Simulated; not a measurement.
# N3O2CH3, a composed functional: a self-consistent calculation at fixed positions

Program: an electronic-structure code (development build), plane waves with its own PAW datasets. The system is an isolated atom, molecule or cluster in a periodic box.

## Input

Lengths are in Å, energies in eV and positions fractional. Keys for the starting density, mixing and convergence are left out.

```yaml
crystal:
  lattice:
    - [15.439147, 0.0, 0.0]
    - [0.0, 14.287351, 0.0]
    - [0.0, 0.0, 13.982516]
  atoms:
    - { symbol: "N", position: [0.501261687, 0.462056433, 0.426934807] }
    - { symbol: O, position: [0.490411284, 0.551261499, 0.41948994] }
    - { symbol: C, position: [0.45253564, 0.430339452, 0.512612011] }
    - { symbol: "N", position: [0.591320998, 0.450700181, 0.461066061] }
    - { symbol: "N", position: [0.500963047, 0.410539703, 0.58051006] }
    - { symbol: O, position: [0.588583246, 0.422859152, 0.558138391] }
    - { symbol: H, position: [0.507240599, 0.589460297, 0.481337903] }
    - { symbol: H, position: [0.379912491, 0.422428536, 0.513415837] }
    - { symbol: H, position: [0.620087509, 0.511301127, 0.454117675] }
kpoints:
  mp_grid: { grid: [1, 1, 1], shift: [0.0, 0.0, 0.0] }
magnetization:
  spin_polarized: false
scf:
  occupations: { method: gaussian, width: 0.1302 }
  lower_state_search: "off"
hamiltonian:
  pseudopotentials: { kind: paw }
  xc: { exchange: r2scan, correlation: pbesol }
basis:
  ecutwfc: 500
```

## Result

- Free energy: -2589.7630 eV per cell, -287.7514 eV per atom (its zero depends on the PAW datasets)
- Energy extrapolated to zero smearing: -2589.7630 eV per cell
- Valence electrons: 34
- k-points at the start of the run: 1
- Spin: not polarised

Electrons near each atom are the smooth valence density's integral over a sphere (radii in Å: N 1.02, O 0.95, C 1.06, H 0.66). The spheres may overlap, only waves up to 11 Å⁻¹ are summed, and the values aren't ionic charges.

| Atom | Electrons |
|---|---|
| N 1 | 5.78 |
| O 2 | 6.11 |
| C 3 | 4.97 |
| N 4 | 5.55 |
| N 5 | 5.54 |
| O 6 | 5.93 |
| H 7 | 0.87 |
| H 8 | 0.81 |
| H 9 | 1.05 |

Long-wave Fourier components of the smooth valence density, as its integral over the cell times exp(-iG·r), in electrons:

| h k l | d, Å | Re | Im |
|---|---|---|---|
| 1 0 0 | 15.439 | -31.1 | 4.47 |
| 0 1 0 | 14.287 | -30.6 | -7.83 |
| 0 0 1 | 13.982 | -30.7 | -1.76 |
| 1 1 0 | 10.486 | 29.6 | 2.78 |
| 1 -1 0 | 10.486 | 26.3 | -10.9 |
| 1 0 1 | 10.364 | 27.7 | -2.30 |
| 1 0 -1 | 10.364 | 28.3 | -5.95 |
| 0 1 1 | 9.993 | 30.2 | 9.28 |
| 0 1 -1 | 9.993 | 25.1 | 5.10 |
| 1 1 1 | 8.389 | -28.8 | -4.44 |
| 1 1 -1 | 8.389 | -24.5 | -0.59 |
| 1 -1 1 | 8.389 | -21.0 | 7.74 |
| 1 -1 -1 | 8.389 | -26.3 | 12.4 |
| 2 0 0 | 7.720 | 23.6 | -6.88 |

This state isn't known to be the ground state.
